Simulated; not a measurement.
# Ag3Ca3P3, a composed functional: a self-consistent calculation at fixed positions

Program: an electronic-structure code (development build), plane waves with its own PAW datasets. The cell is a known structure type with other elements put in, at an estimated volume. It was generated, and needn't be a real material.

## Input

Lengths are in Å, energies in eV and positions fractional. Keys for the starting density, mixing and convergence are left out.

```yaml
crystal:
  lattice:
    - [6.987043, 0.0, 0.0]
    - [-3.493522, 6.05096, 0.0]
    - [0.0, 0.0, 4.141404]
  atoms:
    - { symbol: Ag, position: [0.2492, 0.0, 0.0] }
    - { symbol: Ag, position: [0.7508, 0.7508, 0.0] }
    - { symbol: Ag, position: [0.0, 0.2492, 0.0] }
    - { symbol: Ca, position: [0.5854, 0.0, 0.5] }
    - { symbol: Ca, position: [0.4146, 0.4146, 0.5] }
    - { symbol: Ca, position: [0.0, 0.5854, 0.5] }
    - { symbol: P, position: [0.3333, 0.6667, 0.0] }
    - { symbol: P, position: [0.6667, 0.3333, 0.0] }
    - { symbol: P, position: [0.0, 0.0, 0.5] }
kpoints:
  mp_grid: { grid: [3, 3, 4], shift: [0.0, 0.0, 0.5] }
magnetization:
  spin_polarized: false
scf:
  occupations: { method: fermi_dirac }
  lower_state_search: "off"
hamiltonian:
  pseudopotentials: { kind: paw }
  xc: { exchange: r2scan, correlation: pbe }
basis:
  ecutwfc: 500
```

## Result

- Free energy: -30561.7148 eV per cell, -3395.7461 eV per atom (its zero depends on the PAW datasets)
- Energy extrapolated to zero smearing: -30561.7147 eV per cell
- Valence electrons: 102
- k-points at the start of the run: 8
- Spin: not polarised

Electrons near each atom are the smooth valence density's integral over a sphere (radii in Å: Ag 1.40, Ca 1.40, P 1.39). The spheres may overlap, only waves up to 11 Å⁻¹ are summed, and the values aren't ionic charges.

| Atom | Electrons |
|---|---|
| Ag 1 | 18.14 |
| Ag 2 | 18.14 |
| Ag 3 | 18.14 |
| Ca 4 | 8.49 |
| Ca 5 | 8.49 |
| Ca 6 | 8.49 |
| P 7 | 4.61 |
| P 8 | 4.61 |
| P 9 | 4.59 |

Long-wave Fourier components of the smooth valence density, as its integral over the cell times exp(-iG·r), in electrons:

| h k l | d, Å | Re | Im |
|---|---|---|---|
| 1 0 0 | 6.051 | 11.2 | 0.00 |
| 0 1 0 | 6.051 | 11.2 | 0.00 |
| 1 -1 0 | 6.051 | 11.2 | 0.00 |
| 0 0 1 | 4.141 | 27.5 | 0.00 |
| 1 1 0 | 3.494 | -14.2 | -15.7 |
| 2 -1 0 | 3.494 | -14.2 | 15.7 |
| 1 -2 0 | 3.494 | -14.2 | -15.7 |
| 1 0 1 | 3.418 | 13.6 | 0.00 |
| 1 0 -1 | 3.418 | 13.6 | 0.00 |
| 0 1 1 | 3.418 | 13.6 | 0.00 |
| 0 1 -1 | 3.418 | 13.6 | 0.00 |
| 1 -1 1 | 3.418 | 13.6 | 0.00 |
| 1 -1 -1 | 3.418 | 13.6 | 0.00 |
| 2 0 0 | 3.026 | -1.82 | 0.00 |

This state isn't known to be the ground state.
